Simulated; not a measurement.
# Br6Al2Cs2, a composed functional: a self-consistent calculation at fixed positions

Program: an electronic-structure code (development build), plane waves with its own PAW datasets. The cell is a known structure type with other elements put in, at an estimated volume. It was generated, and needn't be a real material.

## Input

Lengths are in Å, energies in eV and positions fractional. Keys for the starting density, mixing and convergence are left out.

```yaml
crystal:
  lattice:
    - [3.818242, 6.613388, 0.0]
    - [-3.818242, 6.613388, 0.0]
    - [0.0, 0.0, 6.54757]
  atoms:
    - { symbol: Br, position: [0.1614, 0.6772, 0.2715] }
    - { symbol: Br, position: [0.3228, 0.8386, 0.7715] }
    - { symbol: Br, position: [0.1614, 0.1614, 0.2715] }
    - { symbol: Br, position: [0.8386, 0.3228, 0.7715] }
    - { symbol: Br, position: [0.6772, 0.1614, 0.2715] }
    - { symbol: Br, position: [0.8386, 0.8386, 0.7715] }
    - { symbol: Al, position: [0.0, 0.0, 0.9954] }
    - { symbol: Al, position: [0.0, 0.0, 0.4954] }
    - { symbol: Cs, position: [0.3333, 0.3334, 0.75] }
    - { symbol: Cs, position: [0.6666, 0.6667, 0.25] }
kpoints:
  mp_grid: { grid: [3, 3, 3], shift: [0.0, 0.0, 0.5] }
magnetization:
  spin_polarized: false
scf:
  occupations: { method: gaussian, width: 0.0224 }
  lower_state_search: "off"
hamiltonian:
  pseudopotentials: { kind: paw }
  xc: { exchange: { slater: 0.77, pbe: 0.23 }, correlation: pbe }
basis:
  ecutwfc: 420
```

## Result

- Free energy: -28119.4432 eV per cell, -2811.9443 eV per atom (its zero depends on the PAW datasets)
- Energy extrapolated to zero smearing: -28119.4404 eV per cell
- Valence electrons: 66
- k-points at the start of the run: 10
- Spin: not polarised

Electrons near each atom are the smooth valence density's integral over a sphere (radii in Å: Br 1.40, Al 1.40, Cs 1.40). The spheres may overlap, only waves up to 11 Å⁻¹ are summed, and the values aren't ionic charges.

| Atom | Electrons |
|---|---|
| Br 1 | 6.04 |
| Br 2 | 6.04 |
| Br 3 | 6.04 |
| Br 4 | 6.04 |
| Br 5 | 6.04 |
| Br 6 | 6.04 |
| Al 7 | 1.92 |
| Al 8 | 1.92 |
| Cs 9 | 6.65 |
| Cs 10 | 6.65 |

Long-wave Fourier components of the smooth valence density, as its integral over the cell times exp(-iG·r), in electrons:

| h k l | d, Å | Re | Im |
|---|---|---|---|
| 1 0 0 | 6.613 | 4.46 | 0.00 |
| 0 1 0 | 6.613 | 4.46 | 0.00 |
| 1 1 0 | 6.613 | 4.46 | 0.00 |
| 1 0 1 | 4.653 | 1.70 | 1.08 |
| 1 0 -1 | 4.653 | -1.70 | 1.07 |
| 0 1 1 | 4.653 | 1.70 | 1.07 |
| 0 1 -1 | 4.653 | -1.70 | 1.08 |
| 1 1 1 | 4.653 | -1.70 | -1.07 |
| 1 1 -1 | 4.653 | 1.70 | -1.07 |
| 1 -1 0 | 3.818 | 2.60 | 0.01 |
| 2 1 0 | 3.818 | 2.60 | 0.00 |
| 1 2 0 | 3.818 | 2.60 | 0.00 |
| 2 0 0 | 3.307 | -12.2 | 0.00 |
| 0 2 0 | 3.307 | -12.2 | 0.00 |

This state isn't known to be the ground state.
